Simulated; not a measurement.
# Pd4C4Pb2N4, r2SCAN: a self-consistent calculation at fixed positions

Program: an electronic-structure code (development build), plane waves with its own PAW datasets. The cell is disordered. It was generated, and needn't be a real material.

## Input

Lengths are in Å, energies in eV and positions fractional. Keys for the starting density, mixing and convergence are left out.

```yaml
crystal:
  lattice:
    - [5.704241, -0.615697, 0.444689]
    - [-0.781696, 6.465571, 1.133749]
    - [0.342269, 1.776022, 7.560466]
  atoms:
    - { symbol: Pd, position: [0.087436, 0.419209, 0.094667] }
    - { symbol: Pd, position: [0.518376, 0.198776, 0.063446] }
    - { symbol: Pd, position: [0.073623, 0.586185, 0.434818] }
    - { symbol: Pd, position: [0.993932, 0.90999, 0.023322] }
    - { symbol: C, position: [0.179848, 0.346993, 0.781204] }
    - { symbol: C, position: [0.286676, 0.773247, 0.709252] }
    - { symbol: C, position: [0.951424, 0.936281, 0.475655] }
    - { symbol: C, position: [0.419193, 0.803807, 0.029309] }
    - { symbol: Pb, position: [0.705947, 0.099953, 0.687105] }
    - { symbol: Pb, position: [0.565467, 0.487065, 0.311381] }
    - { symbol: "N", position: [0.914664, 0.549649, 0.778045] }
    - { symbol: "N", position: [0.232722, 0.132007, 0.634217] }
    - { symbol: "N", position: [0.585968, 0.934572, 0.421118] }
    - { symbol: "N", position: [0.599843, 0.488078, 0.658798] }
kpoints:
  mp_grid: { grid: [3, 3, 3], shift: [0.5, 0.0, 0.0] }
magnetization:
  spin_polarized: false
scf:
  occupations: { method: methfessel_paxton, width: 0.0453 }
  lower_state_search: "off"
hamiltonian:
  pseudopotentials: { kind: paw }
  xc: r2scan
basis:
  ecutwfc: 500
```

## Result

- Free energy: -54290.3645 eV per cell, -3877.8832 eV per atom (its zero depends on the PAW datasets)
- Energy extrapolated to zero smearing: -54290.3648 eV per cell
- Valence electrons: 136
- k-points at the start of the run: 14
- Spin: not polarised

Electrons near each atom are the smooth valence density's integral over a sphere (radii in Å: Pd 1.40, C 1.06, Pb 1.40, N 1.02). The spheres may overlap, only waves up to 11 Å⁻¹ are summed, and the values aren't ionic charges.

| Atom | Electrons |
|---|---|
| Pd 1 | 16.85 |
| Pd 2 | 16.83 |
| Pd 3 | 16.89 |
| Pd 4 | 16.86 |
| C 5 | 2.97 |
| C 6 | 2.90 |
| C 7 | 2.91 |
| C 8 | 3.05 |
| Pb 9 | 11.81 |
| Pb 10 | 11.79 |
| N 11 | 4.21 |
| N 12 | 4.26 |
| N 13 | 4.21 |
| N 14 | 4.22 |

Long-wave Fourier components of the smooth valence density, as its integral over the cell times exp(-iG·r), in electrons:

| h k l | d, Å | Re | Im |
|---|---|---|---|
| 0 0 1 | 7.039 | 11.7 | -9.21 |
| 0 1 0 | 5.880 | -9.93 | -9.09 |
| 0 1 1 | 5.870 | 15.4 | 3.76 |
| 1 0 0 | 5.522 | 11.8 | -1.65 |
| 1 0 1 | 4.821 | -1.89 | -5.21 |
| 1 -1 0 | 4.698 | -14.0 | -7.93 |
| 1 -1 -1 | 4.250 | 10.6 | -3.34 |
| 1 0 -1 | 3.986 | 9.84 | -5.80 |
| 1 1 1 | 3.827 | 5.20 | 9.45 |
| 0 1 -1 | 3.802 | 9.69 | -27.7 |
| 0 1 2 | 3.794 | -9.85 | -5.27 |
| 1 -1 1 | 3.637 | 4.21 | -7.76 |
| 1 1 0 | 3.577 | -5.23 | 30.6 |
| 0 0 2 | 3.519 | 20.0 | -18.8 |

This state isn't known to be the ground state.
